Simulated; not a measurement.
# Yb2P2O8, r2SCAN: a self-consistent calculation at fixed positions

Program: an electronic-structure code (development build), plane waves with its own PAW datasets. The cell is strained, with displaced atoms. It was generated, and needn't be a real material.

## Input

Lengths are in Å, energies in eV and positions fractional. Keys for the starting density, mixing and convergence are left out.

```yaml
crystal:
  lattice:
    - [-3.451404, 3.404287, 3.020334]
    - [3.420088, -3.362513, 2.936882]
    - [3.496491, 3.4076, -2.972638]
  atoms:
    - { symbol: Yb, position: [0.872668, 0.138703, 0.754043] }
    - { symbol: Yb, position: [0.139987, 0.867097, 0.244612] }
    - { symbol: P, position: [0.613522, 0.373914, 0.246473] }
    - { symbol: P, position: [0.387563, 0.625008, 0.756207] }
    - { symbol: O, position: [0.286245, 0.21209, 0.074577] }
    - { symbol: O, position: [0.208817, 0.637279, 0.931392] }
    - { symbol: O, position: [0.609511, 0.19461, 0.415026] }
    - { symbol: O, position: [0.194884, 0.286568, 0.576391] }
    - { symbol: O, position: [0.693769, 0.769839, 0.910573] }
    - { symbol: O, position: [0.763117, 0.69792, 0.397885] }
    - { symbol: O, position: [0.359893, 0.776107, 0.575628] }
    - { symbol: O, position: [0.786843, 0.367809, 0.073024] }
kpoints:
  mp_grid: { grid: [4, 4, 4], shift: [0.5, 0.0, 0.5] }
magnetization:
  spin_polarized: false
scf:
  occupations: { method: fermi_dirac, width: 0.028 }
  lower_state_search: standard
hamiltonian:
  pseudopotentials: { kind: paw }
  xc: r2scan
basis:
  ecutwfc: 500
```

## Result

- Free energy: -33692.4334 eV per cell, -2807.7028 eV per atom (its zero depends on the PAW datasets)
- Energy extrapolated to zero smearing: -33692.3930 eV per cell
- Valence electrons: 106
- k-points at the start of the run: 32
- Spin: not polarised

Electrons near each atom are the smooth valence density's integral over a sphere (radii in Å: Yb 1.40, P 1.39, O 0.95). The spheres may overlap, only waves up to 11 Å⁻¹ are summed, and the values aren't ionic charges.

| Atom | Electrons |
|---|---|
| Yb 1 | 22.02 |
| Yb 2 | 22.08 |
| P 3 | 10.00 |
| P 4 | 10.33 |
| O 5 | 6.01 |
| O 6 | 5.90 |
| O 7 | 5.97 |
| O 8 | 5.95 |
| O 9 | 6.10 |
| O 10 | 6.01 |
| O 11 | 6.00 |
| O 12 | 5.91 |

Long-wave Fourier components of the smooth valence density, as its integral over the cell times exp(-iG·r), in electrons:

| h k l | d, Å | Re | Im |
|---|---|---|---|
| 0 0 1 | 4.885 | 1.93 | -0.72 |
| 1 -1 0 | 4.821 | -4.23 | 0.65 |
| 1 0 -1 | 4.537 | 21.8 | -1.52 |
| 1 0 0 | 4.515 | 16.1 | -1.64 |
| 0 1 0 | 4.490 | 16.3 | -0.13 |
| 0 1 -1 | 4.453 | -21.2 | 0.99 |
| 1 -1 -1 | 3.458 | 47.4 | -1.80 |
| 1 -1 1 | 3.405 | -47.5 | -0.66 |
| 1 1 -1 | 2.978 | 0.14 | -1.00 |
| 1 0 -2 | 2.753 | -6.58 | 0.40 |
| 0 1 1 | 2.746 | 12.0 | -0.26 |
| 2 -1 -1 | 2.744 | 3.90 | -2.38 |
| 1 0 1 | 2.739 | -10.6 | 1.74 |
| 2 -1 0 | 2.726 | -14.2 | 3.22 |

This state isn't known to be the ground state.
